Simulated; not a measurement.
# RhLiO2, r2SCAN: a self-consistent calculation at fixed positions

Program: an electronic-structure code (development build), plane waves with its own PAW datasets. The cell is strained, with displaced atoms. It was generated, and needn't be a real material.

## Input

Lengths are in Å, energies in eV and positions fractional. Keys for the starting density, mixing and convergence are left out.

```yaml
crystal:
  lattice:
    - [2.957638, -0.01175, 0.011365]
    - [-1.488995, 2.590906, -0.00618]
    - [-1.464272, 0.866645, 4.710405]
  atoms:
    - { symbol: Rh, position: [0.958442, 0.997771, 0.010865] }
    - { symbol: Li, position: [0.529191, 0.486302, 0.514307] }
    - { symbol: O, position: [0.215198, 0.726217, 0.768141] }
    - { symbol: O, position: [0.703524, 0.216457, 0.235526] }
kpoints:
  mp_grid: { grid: [7, 7, 4], shift: [0.5, 0.0, 0.0] }
magnetization:
  spin_polarized: false
scf:
  occupations: { method: gaussian, width: 0.062 }
  lower_state_search: "off"
hamiltonian:
  pseudopotentials: { kind: paw }
  xc: r2scan
basis:
  ecutwfc: 500
```

## Result

- Free energy: -7757.8464 eV per cell, -1939.4616 eV per atom (its zero depends on the PAW datasets)
- Energy extrapolated to zero smearing: -7757.8464 eV per cell
- Valence electrons: 32
- k-points at the start of the run: 99
- Spin: not polarised

Electrons near each atom are the smooth valence density's integral over a sphere (radii in Å: Rh 1.40, Li 1.40, O 0.95). The spheres may overlap, only waves up to 11 Å⁻¹ are summed, and the values aren't ionic charges.

| Atom | Electrons |
|---|---|
| Rh 1 | 16.86 |
| Li 2 | 3.38 |
| O 3 | 5.75 |
| O 4 | 5.78 |

Long-wave Fourier components of the smooth valence density, as the integral over the cell of the density times exp(-iG·r), in electrons:

| h k l | d, Å | Re | Im |
|---|---|---|---|
| 0 0 1 | 4.716 | 12.5 | -0.72 |
| 0 1 0 | 2.543 | 7.70 | 0.05 |
| 1 -1 -1 | 2.531 | 6.25 | 3.06 |
| 1 0 0 | 2.520 | 6.83 | 2.59 |
| 0 1 1 | 2.428 | 2.92 | -1.76 |
| 1 -1 0 | 2.426 | 2.46 | 1.11 |
| 1 0 -1 | 2.401 | 2.54 | 0.63 |
| 0 0 2 | 2.358 | 2.74 | -1.28 |
| 0 1 -1 | 2.087 | 14.9 | 2.06 |
| 1 0 1 | 2.079 | 14.5 | 2.46 |
| 1 -1 -2 | 2.075 | 14.3 | 3.13 |
| 1 -1 1 | 1.911 | 4.26 | 1.60 |
| 0 1 2 | 1.908 | 3.51 | -0.82 |
| 1 0 -2 | 1.892 | 3.39 | 2.16 |

This state isn't known to be the ground state.
